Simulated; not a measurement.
# Pt4Ce4, PBE: a self-consistent calculation at fixed positions

Program: an electronic-structure code (development build), plane waves with its own PAW datasets. The cell matches entry 1539783 of the Crystallography Open Database, at 1.038 times its volume per atom.

## Input

Lengths are in Å, energies in eV and positions fractional. Keys for the starting density, mixing and convergence are left out.

```yaml
crystal:
  lattice:
    - [1.96644154, 5.49074627, -4.57283728]
    - [1.96644154, -5.49074627, 0.0]
    - [1.96644154, 5.49074627, 4.57283728]
  atoms:
    - { symbol: Pt, position: [0.082, 0.586, 0.332] }
    - { symbol: Pt, position: [0.582, 0.586, 0.832] }
    - { symbol: Pt, position: [0.418, 0.414, 0.168] }
    - { symbol: Pt, position: [0.918, 0.414, 0.668] }
    - { symbol: Ce, position: [0.4431, 0.8638, 0.6931], spin: 1, spin_axis: [0.26533, 0.74087, -0.61702] }
    - { symbol: Ce, position: [0.9431, 0.8638, 0.1931], spin: 1, spin_axis: [0.26533, 0.74087, -0.61702] }
    - { symbol: Ce, position: [0.0569, 0.1362, 0.8069], spin: 1, spin_axis: [0.26533, 0.74087, -0.61702] }
    - { symbol: Ce, position: [0.5569, 0.1362, 0.3069], spin: 1, spin_axis: [0.26533, 0.74087, -0.61702] }
kpoints:
  mp_grid: { grid: [3, 5, 3], shift: [0.5, 0.0, 0.5] }
magnetization:
  noncollinear: true
  spin_orbit: false
scf:
  occupations: { method: fermi_dirac }
hamiltonian:
  pseudopotentials: { kind: paw }
  xc: pbe
basis:
  ecutwfc: 420
```

## Result

- Free energy: -76403.1924 eV per cell, -9550.3991 eV per atom (its zero depends on the PAW datasets)
- Energy extrapolated to zero smearing: -76402.7868 eV per cell
- Valence electrons: 120
- k-points at the start of the run: 16
- Spin: spinor wavefunctions
- Total spin moment of the cell: about (0.8, 2.2, -1.8) μB

Electrons near each atom are the smooth valence density's integral over a sphere (radii in Å: Pt 1.40, Ce 1.40). The spheres may overlap, only waves up to 11 Å⁻¹ are summed, and the values aren't ionic charges. The spin moments are the program's own, under a smooth weight round each atom that overlaps its neighbours', so an atom can show some of a neighbour's spin and they needn't add up to the total.

| Atom | Electrons | Spin moment (x, y, z), μB |
|---|---|---|
| Pt 1 | 16.98 | -0.01, -0.01, 0.01 |
| Pt 2 | 16.98 | -0.01, -0.01, 0.01 |
| Pt 3 | 16.98 | -0.01, -0.01, 0.01 |
| Pt 4 | 16.98 | -0.01, -0.01, 0.01 |
| Ce 5 | 9.33 | 0.16, 0.44, -0.37 |
| Ce 6 | 9.33 | 0.16, 0.44, -0.37 |
| Ce 7 | 9.33 | 0.16, 0.44, -0.37 |
| Ce 8 | 9.33 | 0.16, 0.44, -0.37 |

Long-wave Fourier components of the smooth valence density, as its integral over the cell times exp(-iG·r), in electrons:

| h k l | d, Å | Re | Im |
|---|---|---|---|
| 1 -1 1 | 5.491 | 24.1 | 0.00 |
| 1 0 1 | 3.703 | -27.8 | 0.00 |
| 0 1 0 | 3.703 | -27.8 | 0.00 |
| 0 1 -2 | 3.514 | 20.9 | 0.00 |
| 2 -1 0 | 3.514 | -20.9 | 0.00 |
| 0 0 2 | 2.878 | -34.3 | 0.00 |
| 1 1 -1 | 2.878 | -34.3 | 0.00 |
| 1 -1 -1 | 2.878 | 34.3 | 0.00 |
| 2 0 0 | 2.878 | 34.3 | 0.00 |
| 2 -2 2 | 2.745 | -37.3 | 0.00 |
| 2 -1 2 | 2.679 | -10.3 | 0.00 |
| 1 -2 1 | 2.679 | -10.3 | 0.00 |
| 1 -2 3 | 2.354 | 30.0 | 0.00 |
| 3 -2 1 | 2.354 | -30.0 | 0.00 |

This state isn't known to be the ground state. An open f shell has many self-consistent states, and a run often ends in a higher one.
